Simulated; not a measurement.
# Sr2SbMnO6, r2SCAN: a self-consistent calculation at fixed positions

Program: an electronic-structure code (development build), plane waves with its own PAW datasets. The cell matches entry 2101591 of the Crystallography Open Database, at 0.988 times its volume per atom.

## Input

Lengths are in Å, energies in eV and positions fractional. Keys for the starting density, mixing and convergence are left out.

```yaml
crystal:
  lattice:
    - [-2.75172262, 2.75172262, 4.00309413]
    - [2.75172262, -2.75172262, 4.00309413]
    - [2.75172262, 2.75172262, -4.00309413]
  atoms:
    - { symbol: Sr, position: [0.258, 0.758, 0.5] }
    - { symbol: Sr, position: [0.758, 0.258, 0.5] }
    - { symbol: Sb, position: [0.001, 0.001, 0.0] }
    - { symbol: Mn, position: [0.496, 0.496, 0.0] }
    - { symbol: O, position: [0.767, 0.767, 0.0] }
    - { symbol: O, position: [0.232, 0.232, 0.0] }
    - { symbol: O, position: [0.263, 0.263, 0.482] }
    - { symbol: O, position: [0.263, 0.781, 0.0] }
    - { symbol: O, position: [0.781, 0.781, 0.518] }
    - { symbol: O, position: [0.781, 0.263, 0.0] }
kpoints:
  mp_grid: { grid: [4, 4, 5], shift: [0.5, 0.5, 0.0] }
magnetization:
  spin_polarized: true
scf:
  occupations: { method: cold, width: 0.0157 }
hamiltonian:
  pseudopotentials: { kind: paw }
  xc: r2scan
basis:
  ecutwfc: 500
```

## Result

- Free energy: -20932.6099 eV per cell, -2093.2610 eV per atom (its zero depends on the PAW datasets)
- Energy extrapolated to zero smearing: -20932.6098 eV per cell
- Valence electrons: 86
- k-points at the start of the run: 26
- Spin: collinear
- Total spin moment of the cell: about 4.0 μB

Electrons near each atom are the smooth valence density's integral over a sphere (radii in Å: Sr 1.40, Sb 1.40, Mn 1.40, O 0.95). The spheres may overlap, only waves up to 11 Å⁻¹ are summed, and the values aren't ionic charges. The spin moments are the program's own, from other spheres that don't overlap.

| Atom | Electrons | Spin moment, μB |
|---|---|---|
| Sr 1 | 8.04 | 0.00 |
| Sr 2 | 8.04 | 0.00 |
| Sb 3 | 15.01 | 0.01 |
| Mn 4 | 14.54 | 3.46 |
| O 5 | 5.83 | 0.03 |
| O 6 | 5.86 | 0.03 |
| O 7 | 5.84 | 0.01 |
| O 8 | 5.84 | 0.00 |
| O 9 | 5.84 | 0.01 |
| O 10 | 5.84 | 0.00 |

Long-wave Fourier components of the smooth valence density, as the integral over the cell of the density times exp(-iG·r), in electrons:

| h k l | d, Å | Re | Im |
|---|---|---|---|
| 0 1 0 | 4.535 | 1.37 | -0.55 |
| 0 1 -1 | 4.535 | 1.37 | -0.55 |
| 1 0 0 | 4.535 | 1.37 | -0.55 |
| 1 0 -1 | 4.535 | 1.37 | -0.55 |
| 1 1 -1 | 4.003 | 19.9 | -4.10 |
| 0 0 1 | 3.892 | 20.4 | 0.00 |
| 1 -1 0 | 3.892 | 20.4 | 0.00 |
| 0 2 -1 | 2.790 | 17.9 | -0.48 |
| 1 1 0 | 2.790 | 17.9 | -0.48 |
| 1 1 -2 | 2.790 | 17.9 | -0.48 |
| 2 0 -1 | 2.790 | 17.9 | -0.48 |
| 1 -1 1 | 2.752 | 17.6 | 0.00 |
| 1 -1 -1 | 2.752 | 17.6 | 0.00 |
| 1 2 -2 | 2.401 | -3.25 | -1.16 |

This state isn't known to be the ground state.
